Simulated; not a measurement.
# In2Ag4La2, a composed functional: a self-consistent calculation at fixed positions

Program: an electronic-structure code (development build), plane waves with its own PAW datasets. The cell is a slab in vacuum. It was generated, and needn't be a real material.

## Input

Lengths are in Å, energies in eV and positions fractional. Keys for the starting density, mixing and convergence are left out.

```yaml
crystal:
  lattice:
    - [5.038146, 0.0, 0.0]
    - [2.532381, 4.346764, 0.0]
    - [0.0, 0.0, 19.301621]
  atoms:
    - { symbol: In, position: [0.523181, 0.547417, 0.026584] }
    - { symbol: In, position: [0.870925, 0.88737, 0.234375] }
    - { symbol: Ag, position: [0.5367, 0.567011, 0.186684] }
    - { symbol: Ag, position: [0.85579, 0.877569, 0.401485] }
    - { symbol: Ag, position: [0.891022, 0.866627, 0.080263] }
    - { symbol: Ag, position: [0.232107, 0.21344, 0.293614] }
    - { symbol: La, position: [0.193595, 0.233804, 0.130827] }
    - { symbol: La, position: [0.549999, 0.555121, 0.342151] }
kpoints:
  mp_grid: { grid: [4, 4, 1], shift: [0.5, 0.5, 0.0] }
magnetization:
  spin_polarized: false
scf:
  occupations: { method: methfessel_paxton, width: 0.0898 }
  lower_state_search: "off"
hamiltonian:
  pseudopotentials: { kind: paw }
  xc:
    exchange: { pbe: { weight: 1.0, kappa: 0.506, mu: 0.1333 } }
    correlation: lyp
basis:
  ecutwfc: 420
```

## Result

- Free energy: -53396.8931 eV per cell, -6674.6116 eV per atom (its zero depends on the PAW datasets)
- Energy extrapolated to zero smearing: -53396.8936 eV per cell
- Valence electrons: 124
- k-points at the start of the run: 8
- Spin: not polarised

Electrons near each atom are the smooth valence density's integral over a sphere (radii in Å: In 1.40, Ag 1.40, La 1.40). The spheres may overlap, only waves up to 11 Å⁻¹ are summed, and the values aren't ionic charges.

| Atom | Electrons |
|---|---|
| In 1 | 11.36 |
| In 2 | 11.48 |
| Ag 3 | 18.16 |
| Ag 4 | 18.02 |
| Ag 5 | 18.11 |
| Ag 6 | 18.13 |
| La 7 | 8.26 |
| La 8 | 8.21 |

Long-wave Fourier components of the smooth valence density, as its integral over the cell times exp(-iG·r), in electrons:

| h k l | d, Å | Re | Im |
|---|---|---|---|
| 0 0 1 | 19.302 | 18.6 | -87.0 |
| 0 0 2 | 9.651 | -17.8 | -8.91 |
| 0 0 3 | 6.434 | 10.8 | -16.9 |
| 0 0 4 | 4.825 | -6.86 | -9.44 |
| 1 1 0 | 4.365 | 5.31 | 15.2 |
| 1 0 0 | 4.353 | 1.61 | 14.5 |
| 0 1 0 | 4.347 | 3.73 | 18.5 |
| 1 1 1 | 4.257 | 19.1 | -2.80 |
| 1 1 -1 | 4.257 | 6.32 | -5.42 |
| 1 0 1 | 4.247 | -2.78 | 0.41 |
| 1 0 -1 | 4.247 | -12.3 | 1.99 |
| 0 1 1 | 4.241 | -4.09 | 2.67 |
| 0 1 -1 | 4.241 | -18.1 | 8.92 |
| 1 1 2 | 3.977 | 5.32 | 0.89 |

This state isn't known to be the ground state.
